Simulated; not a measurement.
# W4P4, r2SCAN: a self-consistent calculation at fixed positions

Program: an electronic-structure code (development build), plane waves with its own PAW datasets. The cell is disordered. It was generated, and needn't be a real material.

## Input

Lengths are in Å, energies in eV and positions fractional. Keys for the starting density, mixing and convergence are left out.

```yaml
crystal:
  lattice:
    - [4.606037, -0.069706, 0.298038]
    - [0.067028, 5.058317, 0.621132]
    - [0.899575, -0.173305, 5.693161]
  atoms:
    - { symbol: W, position: [0.450941, 0.13031, 0.561866] }
    - { symbol: W, position: [0.159837, 0.188559, 0.167743] }
    - { symbol: W, position: [0.388519, 0.677848, 0.904707] }
    - { symbol: W, position: [0.905236, 0.383095, 0.73454] }
    - { symbol: P, position: [0.901529, 0.912194, 0.920345] }
    - { symbol: P, position: [0.667702, 0.420475, 0.182928] }
    - { symbol: P, position: [0.750149, 0.729174, 0.442613] }
    - { symbol: P, position: [0.238997, 0.710361, 0.351178] }
kpoints:
  mp_grid: { grid: [4, 4, 3], shift: [0.5, 0.5, 0.0] }
magnetization:
  spin_polarized: false
scf:
  occupations: { method: methfessel_paxton, width: 0.0639 }
  lower_state_search: "off"
hamiltonian:
  pseudopotentials: { kind: paw }
  xc: r2scan
basis:
  ecutwfc: 500
```

## Result

- Free energy: -44621.9334 eV per cell, -5577.7417 eV per atom (its zero depends on the PAW datasets)
- Energy extrapolated to zero smearing: -44621.9328 eV per cell
- Valence electrons: 76
- k-points at the start of the run: 24
- Spin: not polarised

Electrons near each atom are the smooth valence density's integral over a sphere (radii in Å: W 1.40, P 1.39). The spheres may overlap, only waves up to 11 Å⁻¹ are summed, and the values aren't ionic charges.

| Atom | Electrons |
|---|---|
| W 1 | 12.32 |
| W 2 | 12.30 |
| W 3 | 12.45 |
| W 4 | 12.40 |
| P 5 | 4.70 |
| P 6 | 5.01 |
| P 7 | 4.96 |
| P 8 | 4.89 |

Long-wave Fourier components of the smooth valence density, as its integral over the cell times exp(-iG·r), in electrons:

| h k l | d, Å | Re | Im |
|---|---|---|---|
| 0 0 1 | 5.601 | 2.55 | 6.36 |
| 0 1 0 | 5.074 | -2.68 | -8.71 |
| 1 0 0 | 4.503 | -2.39 | -8.08 |
| 1 0 1 | 3.961 | -2.12 | -7.37 |
| 0 1 1 | 3.949 | -7.42 | 0.41 |
| 0 1 -1 | 3.597 | -2.78 | 11.8 |
| 1 -1 0 | 3.393 | -3.45 | 1.30 |
| 1 1 0 | 3.344 | -3.73 | -12.7 |
| 1 1 1 | 3.206 | 13.3 | -5.93 |
| 1 0 -1 | 3.183 | 10.5 | -2.89 |
| 1 -1 1 | 3.045 | 3.78 | -2.04 |
| 0 0 2 | 2.800 | -2.23 | -2.99 |
| 1 -1 -1 | 2.777 | 8.49 | 23.9 |
| 1 0 2 | 2.655 | -12.6 | -5.39 |

This state isn't known to be the ground state.
